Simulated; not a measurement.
# In2Ca2N2LaO3Mn, a composed functional +U: a self-consistent calculation at fixed positions

Program: an electronic-structure code (development build), plane waves with its own PAW datasets. The cell is a stack of two films. It was generated, and needn't be a real material.

## Input

Lengths are in Å, energies in eV and positions fractional. Keys for the starting density, mixing and convergence are left out.

```yaml
crystal:
  lattice:
    - [3.832592, 0.016518, 0.091987]
    - [0.016518, 3.886186, 0.004843]
    - [0.299739, 0.01578, 12.214934]
  atoms:
    - { symbol: In, position: [0.195129, 0.228004, 0.538692] }
    - { symbol: In, position: [0.683389, 0.737667, 0.437183] }
    - { symbol: Ca, position: [0.190774, 0.231559, 0.268546] }
    - { symbol: Ca, position: [0.692123, 0.735139, 0.086763] }
    - { symbol: "N", position: [0.190056, 0.236006, 0.077252] }
    - { symbol: "N", position: [0.690731, 0.738681, 0.286146] }
    - { symbol: La, position: [0.88139, 0.224674, 0.899641] }
    - { symbol: O, position: [0.386445, 0.734349, 0.896184] }
    - { symbol: O, position: [0.885061, 0.729683, 0.735137] }
    - { symbol: O, position: [0.389908, 0.234469, 0.735277] }
    - { symbol: Mn, position: [0.379586, 0.725167, 0.73457] }
kpoints:
  mp_grid: { grid: [5, 5, 2], shift: [0.0, 0.5, 0.0] }
magnetization:
  spin_polarized: true
scf:
  occupations: { method: methfessel_paxton, width: 0.0155 }
hamiltonian:
  pseudopotentials: { kind: paw }
  xc: { exchange: r2scan, correlation: pbe }
  hubbard: { projectors: atomic, sites: [{ species: Mn, l: d, u_eff: 6.61 }] }
basis:
  ecutwfc: 500
```

## Result

- Free energy: -27512.6952 eV per cell, -2501.1541 eV per atom (its zero depends on the PAW datasets)
- Energy extrapolated to zero smearing: -27512.6952 eV per cell
- Valence electrons: 100
- k-points at the start of the run: 26
- Spin: collinear
- Total spin moment of the cell: about 3.7 μB

Electrons near each atom are the smooth valence density's integral over a sphere (radii in Å: In 1.40, Ca 1.40, N 1.02, La 1.40, O 0.95, Mn 1.40). The spheres may overlap, only waves up to 11 Å⁻¹ are summed, and the values aren't ionic charges. The spin moments are the program's own, from other spheres that don't overlap.

| Atom | Electrons | Spin moment, μB |
|---|---|---|
| In 1 | 11.36 | -0.01 |
| In 2 | 11.93 | 0.00 |
| Ca 3 | 8.49 | 0.00 |
| Ca 4 | 8.47 | 0.00 |
| N 5 | 4.68 | -0.21 |
| N 6 | 4.89 | -0.02 |
| La 7 | 8.13 | 0.01 |
| O 8 | 5.69 | -0.05 |
| O 9 | 5.73 | -0.15 |
| O 10 | 5.72 | -0.12 |
| Mn 11 | 15.13 | 3.60 |

Eigenvalues of the Hubbard occupation matrices (spin up; spin down):

- Mn 11 3d: 0.80 0.96 1.00 1.00 1.00; 0.07 0.08 0.10 0.19 0.29

Long-wave Fourier components of the smooth valence density, as its integral over the cell times exp(-iG·r), in electrons:

| h k l | d, Å | Re | Im |
|---|---|---|---|
| 0 0 1 | 12.204 | -2.83 | 12.6 |
| 0 0 2 | 6.102 | -8.54 | 3.97 |
| 0 0 3 | 4.068 | -3.17 | -14.7 |
| 0 1 0 | 3.886 | -0.78 | 11.0 |
| 1 0 0 | 3.829 | -8.80 | -7.61 |
| 0 1 1 | 3.705 | -6.99 | -0.79 |
| 1 0 1 | 3.705 | 12.3 | -3.44 |
| 0 1 -1 | 3.700 | 6.42 | 2.18 |
| 1 0 -1 | 3.604 | -10.7 | 9.71 |
| 1 0 2 | 3.317 | -1.52 | 6.79 |
| 0 1 2 | 3.281 | -3.87 | -8.96 |
| 0 1 -2 | 3.275 | 7.70 | -8.74 |
| 1 0 -2 | 3.175 | 14.5 | 10.1 |
| 0 0 4 | 3.051 | 18.2 | -0.07 |

This state isn't known to be the ground state.
